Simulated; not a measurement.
# C4, PBEsol: a self-consistent calculation at fixed positions

Program: an electronic-structure code (development build), plane waves with its own PAW datasets. The cell is a known structure type with other elements put in, at an estimated volume. It was generated, and needn't be a real material.

## Input

Lengths are in Å, energies in eV and positions fractional. Keys for the starting density, mixing and convergence are left out.

```yaml
crystal:
  lattice:
    - [1.253807, 2.171656, 0.0]
    - [-1.253807, 2.171656, 0.0]
    - [0.0, 0.0, 6.437937]
  atoms:
    - { symbol: C, position: [0.33333, 0.33334, 0.161] }
    - { symbol: C, position: [0.66666, 0.66667, 0.661] }
    - { symbol: C, position: [0.33333, 0.33334, 0.339] }
    - { symbol: C, position: [0.66667, 0.66667, 0.839] }
kpoints:
  mp_grid: { grid: [8, 8, 3], shift: [0.0, 0.0, 0.5] }
magnetization:
  spin_polarized: false
scf:
  occupations: { method: fermi_dirac }
  lower_state_search: "off"
hamiltonian:
  pseudopotentials: { kind: paw }
  xc: pbesol
basis:
  ecutwfc: 420
```

## Result

- Free energy: -968.7783 eV per cell, -242.1946 eV per atom (its zero depends on the PAW datasets)
- Energy extrapolated to zero smearing: -968.7393 eV per cell
- Valence electrons: 16
- k-points at the start of the run: 20
- Spin: not polarised

Electrons near each atom are the smooth valence density's integral over a sphere (radii in Å: C 1.06). The spheres may overlap, only waves up to 11 Å⁻¹ are summed, and the values aren't ionic charges.

| Atom | Electrons |
|---|---|
| C 1 | 4.23 |
| C 2 | 4.23 |
| C 3 | 4.23 |
| C 4 | 4.23 |

Long-wave Fourier components of the smooth valence density, as its integral over the cell times exp(-iG·r), in electrons:

| h k l | d, Å | Re | Im |
|---|---|---|---|
| 0 0 2 | 3.219 | -4.31 | 0.00 |
| 0 1 0 | 2.172 | -2.85 | 0.00 |
| 1 0 0 | 2.172 | -2.85 | 0.00 |
| 1 1 0 | 2.172 | -2.85 | 0.00 |
| 0 1 1 | 2.058 | -3.80 | 0.00 |
| 0 1 -1 | 2.058 | 3.80 | 0.00 |
| 1 0 1 | 2.058 | -3.80 | 0.00 |
| 1 0 -1 | 2.058 | 3.80 | 0.00 |
| 1 1 1 | 2.058 | 3.80 | 0.00 |
| 1 1 -1 | 2.058 | -3.80 | 0.00 |
| 0 1 2 | 1.800 | 0.92 | 0.00 |
| 0 1 -2 | 1.800 | 0.92 | 0.00 |
| 1 0 2 | 1.800 | 0.92 | 0.00 |
| 1 0 -2 | 1.800 | 0.92 | 0.00 |

This state isn't known to be the ground state.
